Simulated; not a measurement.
# Tl4, PBE: a self-consistent calculation at fixed positions

Program: an electronic-structure code (development build), plane waves with its own PAW datasets. The cell is strained, with displaced atoms. It was generated, and needn't be a real material.

## Input

Lengths are in Å, energies in eV and positions fractional. Keys for the starting density, mixing and convergence are left out.

```yaml
crystal:
  lattice:
    - [5.207327, 3.007048, -0.002375]
    - [-1.741469, 3.016909, 0.002205]
    - [1.729268, 3.013935, 5.575644]
  atoms:
    - { symbol: Tl, position: [0.988626, 0.269338, 0.360727] }
    - { symbol: Tl, position: [0.563694, 0.040392, 0.248433] }
    - { symbol: Tl, position: [0.502652, 0.207734, 0.77674] }
    - { symbol: Tl, position: [0.9374, 0.66377, 0.80269] }
kpoints:
  mp_grid: { grid: [4, 5, 3], shift: [0.5, 0.5, 0.5] }
magnetization:
  spin_polarized: false
scf:
  occupations: { method: fermi_dirac }
  lower_state_search: "off"
hamiltonian:
  pseudopotentials: { kind: paw }
  xc: pbe
basis:
  ecutwfc: 420
```

## Result

- Free energy: -45775.8321 eV per cell, -11443.9580 eV per atom (its zero depends on the PAW datasets)
- Energy extrapolated to zero smearing: -45775.8065 eV per cell
- Valence electrons: 52
- k-points at the start of the run: 30
- Spin: not polarised

Electrons near each atom are the smooth valence density's integral over a sphere (radii in Å: Tl 1.40). The spheres may overlap, only waves up to 11 Å⁻¹ are summed, and the values aren't ionic charges.

| Atom | Electrons |
|---|---|
| Tl 1 | 11.30 |
| Tl 2 | 11.28 |
| Tl 3 | 11.28 |
| Tl 4 | 11.31 |

Long-wave Fourier components of the smooth valence density, as its integral over the cell times exp(-iG·r), in electrons:

| h k l | d, Å | Re | Im |
|---|---|---|---|
| 0 0 1 | 5.576 | -1.46 | 1.73 |
| 1 0 0 | 5.295 | 0.01 | 8.86 |
| 1 0 1 | 5.291 | -4.64 | 1.34 |
| 0 1 1 | 3.326 | -6.95 | -2.70 |
| 0 1 0 | 3.324 | 4.53 | -10.3 |
| 1 0 -1 | 3.163 | -4.22 | 0.31 |
| 1 0 2 | 3.161 | 4.76 | 3.76 |
| 1 1 1 | 3.014 | -13.5 | 5.75 |
| 1 -1 0 | 3.014 | -11.2 | -5.69 |
| 2 0 1 | 3.007 | -10.2 | 2.24 |
| 0 0 2 | 2.788 | -18.4 | 12.1 |
| 1 -1 -1 | 2.653 | -16.4 | -10.9 |
| 1 1 2 | 2.652 | 11.8 | -14.4 |
| 1 1 0 | 2.651 | -11.2 | 6.96 |

This state isn't known to be the ground state.
